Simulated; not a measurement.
# Ti2O10Fe4, PBE +U: a self-consistent calculation at fixed positions

Program: an electronic-structure code (development build), plane waves with its own PAW datasets. The cell matches entry 1535860 of the Crystallography Open Database, at 0.975 times its volume per atom.

## Input

Lengths are in Å, energies in eV and positions fractional. Keys for the starting density, mixing and convergence are left out.

```yaml
crystal:
  lattice:
    - [5.00720479, 2.49691026, 0.0]
    - [5.00720479, -2.49691026, 0.0]
    - [2.48424973, 0.0, -6.5055988]
  atoms:
    - { symbol: Ti, position: [0.0, 0.0, 0.0], spin: 1.0 }
    - { symbol: Ti, position: [0.0, 0.0, 0.5], spin: -1.0 }
    - { symbol: O, position: [0.2016, 0.7984, 0.25] }
    - { symbol: O, position: [0.7984, 0.2016, 0.75] }
    - { symbol: Fe, position: [0.3652, 0.365, 0.7273], spin: 4.0 }
    - { symbol: Fe, position: [0.635, 0.6348, 0.7727], spin: -4.0 }
    - { symbol: Fe, position: [0.6348, 0.635, 0.2727], spin: 4.0 }
    - { symbol: Fe, position: [0.365, 0.3652, 0.2273], spin: -4.0 }
    - { symbol: O, position: [0.5746, 0.2572, 0.4456] }
    - { symbol: O, position: [0.7428, 0.4254, 0.0544] }
    - { symbol: O, position: [0.4254, 0.7428, 0.5544] }
    - { symbol: O, position: [0.2572, 0.5746, 0.9456] }
    - { symbol: O, position: [0.3457, 0.0323, 0.8417] }
    - { symbol: O, position: [0.9677, 0.6543, 0.6583] }
    - { symbol: O, position: [0.6543, 0.9677, 0.1583] }
    - { symbol: O, position: [0.0323, 0.3457, 0.3417] }
kpoints:
  mp_grid: { grid: [4, 4, 3], shift: [0.5, 0.5, 0.0] }
magnetization:
  spin_polarized: true
scf:
  occupations: { method: fermi_dirac, width: 0.0232 }
hamiltonian:
  pseudopotentials: { kind: paw }
  xc: pbe
  hubbard:
    projectors: all-electron-ortho-atomic
    sites:
      - { species: Fe, l: d, u_eff: 3.83 }
      - { species: Ti, l: d, u_eff: 4.96 }
basis:
  ecutwfc: 420
```

## Result

- Free energy: -28585.7622 eV per cell, -1786.6101 eV per atom (its zero depends on the PAW datasets)
- Energy extrapolated to zero smearing: -28585.7622 eV per cell
- Valence electrons: 148
- k-points at the start of the run: 24
- Spin: collinear
- Total spin moment of the cell: about 0.0 μB

Electrons near each atom are the smooth valence density's integral over a sphere (radii in Å: Ti 1.40, O 0.95, Fe 1.40). The spheres may overlap, only waves up to 11 Å⁻¹ are summed, and the values aren't ionic charges. The spin moments are the program's own, from other spheres that don't overlap.

| Atom | Electrons | Spin moment, μB |
|---|---|---|
| Ti 1 | 11.58 | 0.07 |
| Ti 2 | 11.58 | -0.07 |
| O 3 | 5.80 | 0.00 |
| O 4 | 5.80 | 0.00 |
| Fe 5 | 16.21 | 3.66 |
| Fe 6 | 16.21 | -3.66 |
| Fe 7 | 16.21 | 3.66 |
| Fe 8 | 16.21 | -3.66 |
| O 9 | 5.78 | 0.05 |
| O 10 | 5.78 | -0.05 |
| O 11 | 5.78 | 0.05 |
| O 12 | 5.78 | -0.05 |
| O 13 | 5.80 | 0.02 |
| O 14 | 5.80 | -0.02 |
| O 15 | 5.80 | 0.02 |
| O 16 | 5.80 | -0.02 |

Long-wave Fourier components of the smooth valence density, as its integral over the cell times exp(-iG·r), in electrons:

| h k l | d, Å | Re | Im |
|---|---|---|---|
| 1 1 0 | 4.678 | 17.5 | 0.00 |
| 0 1 0 | 4.405 | -19.3 | 0.00 |
| 1 0 0 | 4.405 | -19.3 | 0.00 |
| 0 1 1 | 3.971 | -0.11 | 0.00 |
| 1 0 1 | 3.971 | 0.11 | 0.00 |
| 0 1 -1 | 3.393 | 0.97 | 0.00 |
| 1 0 -1 | 3.393 | -0.97 | 0.00 |
| 1 1 2 | 3.273 | 38.5 | 0.00 |
| 0 0 2 | 3.253 | -32.1 | 0.00 |
| 0 1 2 | 2.856 | 32.7 | 0.00 |
| 1 0 2 | 2.856 | 32.7 | 0.00 |
| 1 2 1 | 2.759 | 2.44 | 0.00 |
| 2 1 1 | 2.759 | -2.44 | 0.00 |
| 1 2 0 | 2.645 | 41.1 | 0.00 |

This state isn't known to be the ground state.
